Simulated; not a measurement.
# Cu3NAu, PBE: a self-consistent calculation at fixed positions

Program: an electronic-structure code (development build), plane waves with its own PAW datasets. The cell is a crystal's, with a point defect. It was generated, and needn't be a real material.

## Input

Lengths are in Å, energies in eV and positions fractional. Keys for the starting density, mixing and convergence are left out.

```yaml
crystal:
  lattice:
    - [4.30985, -0.02456, 0.029062]
    - [-0.02456, 4.24889, 0.021488]
    - [0.029062, 0.021488, 4.32745]
  atoms:
    - { symbol: Cu, position: [0.483279, 0.981297, 0.010711] }
    - { symbol: Cu, position: [0.013889, 0.471586, 0.993154] }
    - { symbol: Cu, position: [0.011919, 0.009863, 0.474669] }
    - { symbol: "N", position: [0.995147, 0.976659, 0.995024] }
    - { symbol: Au, position: [0.482567, 0.608662, 0.521241] }
kpoints:
  mp_grid: { grid: [4, 4, 4], shift: [0.0, 0.5, 0.0] }
magnetization:
  spin_polarized: false
scf:
  occupations: { method: cold, width: 0.1436 }
  lower_state_search: "off"
hamiltonian:
  pseudopotentials: { kind: paw }
  xc: pbe
basis:
  ecutwfc: 420
```

## Result

- Free energy: -33406.2645 eV per cell, -6681.2529 eV per atom (its zero depends on the PAW datasets)
- Energy extrapolated to zero smearing: -33406.2647 eV per cell
- Valence electrons: 81
- k-points at the start of the run: 32
- Spin: not polarised

Electrons near each atom are the smooth valence density's integral over a sphere (radii in Å: Cu 1.40, N 1.02, Au 1.40). The spheres may overlap, only waves up to 11 Å⁻¹ are summed, and the values aren't ionic charges.

| Atom | Electrons |
|---|---|
| Cu 1 | 18.39 |
| Cu 2 | 18.32 |
| Cu 3 | 18.35 |
| N 4 | 4.63 |
| Au 5 | 17.73 |

Long-wave Fourier components of the smooth valence density, as its integral over the cell times exp(-iG·r), in electrons:

| h k l | d, Å | Re | Im |
|---|---|---|---|
| 0 0 1 | 4.327 | 6.00 | -0.90 |
| 1 0 0 | 4.309 | 5.78 | -5.91 |
| 0 1 0 | 4.248 | 9.13 | 7.94 |
| 1 0 1 | 3.074 | 0.72 | -2.51 |
| 0 1 1 | 3.047 | -2.79 | -12.0 |
| 1 -1 0 | 3.043 | -2.45 | 11.9 |
| 1 0 -1 | 3.033 | 0.73 | 1.84 |
| 0 1 -1 | 3.016 | -0.98 | -1.86 |
| 1 1 0 | 3.008 | -1.12 | -12.3 |
| 1 -1 1 | 2.492 | -44.0 | -4.10 |
| 1 1 1 | 2.489 | -43.9 | 2.73 |
| 1 -1 -1 | 2.486 | -41.7 | -2.54 |
| 1 1 -1 | 2.451 | -44.0 | 3.87 |
| 0 0 2 | 2.163 | 45.4 | 1.25 |

This state isn't known to be the ground state.
